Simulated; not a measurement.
# Na2Au4, PBE: a self-consistent calculation at fixed positions

Program: an electronic-structure code (development build), plane waves with its own PAW datasets. The cell is disordered. It was generated, and needn't be a real material.

## Input

Lengths are in Å, energies in eV and positions fractional. Keys for the starting density, mixing and convergence are left out.

```yaml
crystal:
  lattice:
    - [4.169589, -0.3603, -0.547797]
    - [-0.649047, 5.782627, -0.075553]
    - [0.709428, -1.259611, 5.486372]
  atoms:
    - { symbol: Na, position: [0.62449, 0.098884, 0.163287] }
    - { symbol: Na, position: [0.786889, 0.690451, 0.364781] }
    - { symbol: Au, position: [0.200864, 0.378298, 0.453029] }
    - { symbol: Au, position: [0.266517, 0.496278, 0.001405] }
    - { symbol: Au, position: [0.105177, 0.007529, 0.805073] }
    - { symbol: Au, position: [0.668219, 0.261434, 0.69757] }
kpoints:
  mp_grid: { grid: [4, 3, 4], shift: [0.0, 0.0, 0.0] }
magnetization:
  spin_polarized: false
scf:
  occupations: { method: fermi_dirac }
  lower_state_search: "off"
hamiltonian:
  pseudopotentials: { kind: paw }
  xc: pbe
basis:
  ecutwfc: 420
```

## Result

- Free energy: -55570.3053 eV per cell, -9261.7176 eV per atom (its zero depends on the PAW datasets)
- Energy extrapolated to zero smearing: -55570.2745 eV per cell
- Valence electrons: 94
- k-points at the start of the run: 26
- Spin: not polarised

Electrons near each atom are the smooth valence density's integral over a sphere (radii in Å: Na 1.40, Au 1.40). The spheres may overlap, only waves up to 11 Å⁻¹ are summed, and the values aren't ionic charges.

| Atom | Electrons |
|---|---|
| Na 1 | 8.39 |
| Na 2 | 8.35 |
| Au 3 | 17.85 |
| Au 4 | 17.81 |
| Au 5 | 17.82 |
| Au 6 | 17.93 |

Long-wave Fourier components of the smooth valence density, as its integral over the cell times exp(-iG·r), in electrons:

| h k l | d, Å | Re | Im |
|---|---|---|---|
| 0 1 0 | 5.530 | -9.45 | -25.9 |
| 0 0 1 | 5.495 | -0.14 | 13.1 |
| 0 1 -1 | 4.497 | -7.52 | -6.03 |
| 1 0 0 | 4.139 | 3.70 | -12.2 |
| 1 -1 0 | 3.676 | 6.33 | 7.44 |
| 0 1 1 | 3.489 | 17.0 | 17.6 |
| 1 0 -1 | 3.359 | -5.50 | -14.7 |
| 1 -1 1 | 3.268 | 10.8 | 4.33 |
| 1 0 1 | 3.256 | -0.78 | -3.72 |
| 1 1 0 | 3.041 | 2.59 | 20.4 |
| 1 -1 -1 | 2.879 | -17.2 | 4.50 |
| 1 1 -1 | 2.863 | 4.84 | -20.3 |
| 0 2 0 | 2.765 | 8.70 | 1.27 |
| 0 2 -1 | 2.761 | 27.5 | -12.5 |

This state isn't known to be the ground state.
